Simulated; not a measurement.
# Cs3Se2O8HC, a composed functional: a self-consistent calculation at fixed positions

Program: an electronic-structure code (development build), plane waves with its own PAW datasets. The cell is a crystal's, with a point defect. It was generated, and needn't be a real material.

## Input

Lengths are in Å, energies in eV and positions fractional. Keys for the starting density, mixing and convergence are left out.

```yaml
crystal:
  lattice:
    - [5.580931, 3.200358, -0.078403]
    - [5.716129, -3.431107, -0.133741]
    - [3.485413, -0.135751, -8.07054]
  atoms:
    - { symbol: Cs, position: [0.991117, 0.009345, 0.001391] }
    - { symbol: Cs, position: [0.198251, 0.201722, 0.391162] }
    - { symbol: Cs, position: [0.798852, 0.803013, 0.602522] }
    - { symbol: Se, position: [0.422582, 0.432991, 0.761831] }
    - { symbol: Se, position: [0.579808, 0.570495, 0.235038] }
    - { symbol: O, position: [0.701701, 0.275508, 0.308032] }
    - { symbol: O, position: [0.735768, 0.296147, 0.692274] }
    - { symbol: O, position: [0.306869, 0.722621, 0.689184] }
    - { symbol: O, position: [0.272447, 0.694517, 0.315013] }
    - { symbol: O, position: [0.385166, 0.397129, 0.979704] }
    - { symbol: O, position: [0.609916, 0.606672, 0.014334] }
    - { symbol: O, position: [0.292357, 0.286462, 0.735749] }
    - { symbol: O, position: [0.707305, 0.71038, 0.268905] }
    - { symbol: H, position: [0.492554, 0.504866, 0.999393] }
    - { symbol: C, position: [0.497446, 0.452668, 0.494529] }
kpoints:
  mp_grid: { grid: [4, 3, 3], shift: [0.0, 0.0, 0.0] }
magnetization:
  spin_polarized: false
scf:
  occupations: { method: methfessel_paxton, width: 0.0105 }
  lower_state_search: "off"
hamiltonian:
  pseudopotentials: { kind: paw }
  xc: { exchange: r2scan, correlation: pbe }
basis:
  ecutwfc: 500
```

## Result

- Free energy: -32816.1438 eV per cell, -2187.7429 eV per atom (its zero depends on the PAW datasets)
- Energy extrapolated to zero smearing: -32816.1438 eV per cell
- Valence electrons: 112
- k-points at the start of the run: 19
- Spin: not polarised

Electrons near each atom are the smooth valence density's integral over a sphere (radii in Å: Cs 1.40, Se 1.40, O 0.95, H 0.66, C 1.06). The spheres may overlap, only waves up to 11 Å⁻¹ are summed, and the values aren't ionic charges.

| Atom | Electrons |
|---|---|
| Cs 1 | 6.70 |
| Cs 2 | 6.69 |
| Cs 3 | 6.69 |
| Se 4 | 17.52 |
| Se 5 | 17.58 |
| O 6 | 5.76 |
| O 7 | 5.68 |
| O 8 | 5.78 |
| O 9 | 5.71 |
| O 10 | 5.73 |
| O 11 | 5.70 |
| O 12 | 5.76 |
| O 13 | 5.77 |
| H 14 | 0.67 |
| C 15 | 3.30 |

Long-wave Fourier components of the smooth valence density, as its integral over the cell times exp(-iG·r), in electrons:

| h k l | d, Å | Re | Im |
|---|---|---|---|
| 0 0 1 | 8.003 | -2.84 | -0.07 |
| 0 1 0 | 5.650 | -35.6 | -1.12 |
| 1 0 0 | 5.494 | -34.4 | 0.47 |
| 1 1 1 | 5.475 | -20.8 | -0.80 |
| 0 1 1 | 5.248 | 12.4 | 0.39 |
| 1 1 0 | 5.142 | 30.6 | 0.43 |
| 1 0 1 | 5.045 | 14.1 | -0.02 |
| 0 1 -1 | 4.168 | -18.5 | 0.18 |
| 1 0 -1 | 4.145 | -19.4 | 0.54 |
| 1 1 2 | 4.078 | -13.5 | 1.26 |
| 0 0 2 | 4.002 | -28.8 | 0.65 |
| 0 1 2 | 3.713 | 29.7 | -0.78 |
| 1 1 -1 | 3.688 | 28.6 | -1.26 |
| 1 0 2 | 3.611 | 29.3 | -0.29 |

This state isn't known to be the ground state.
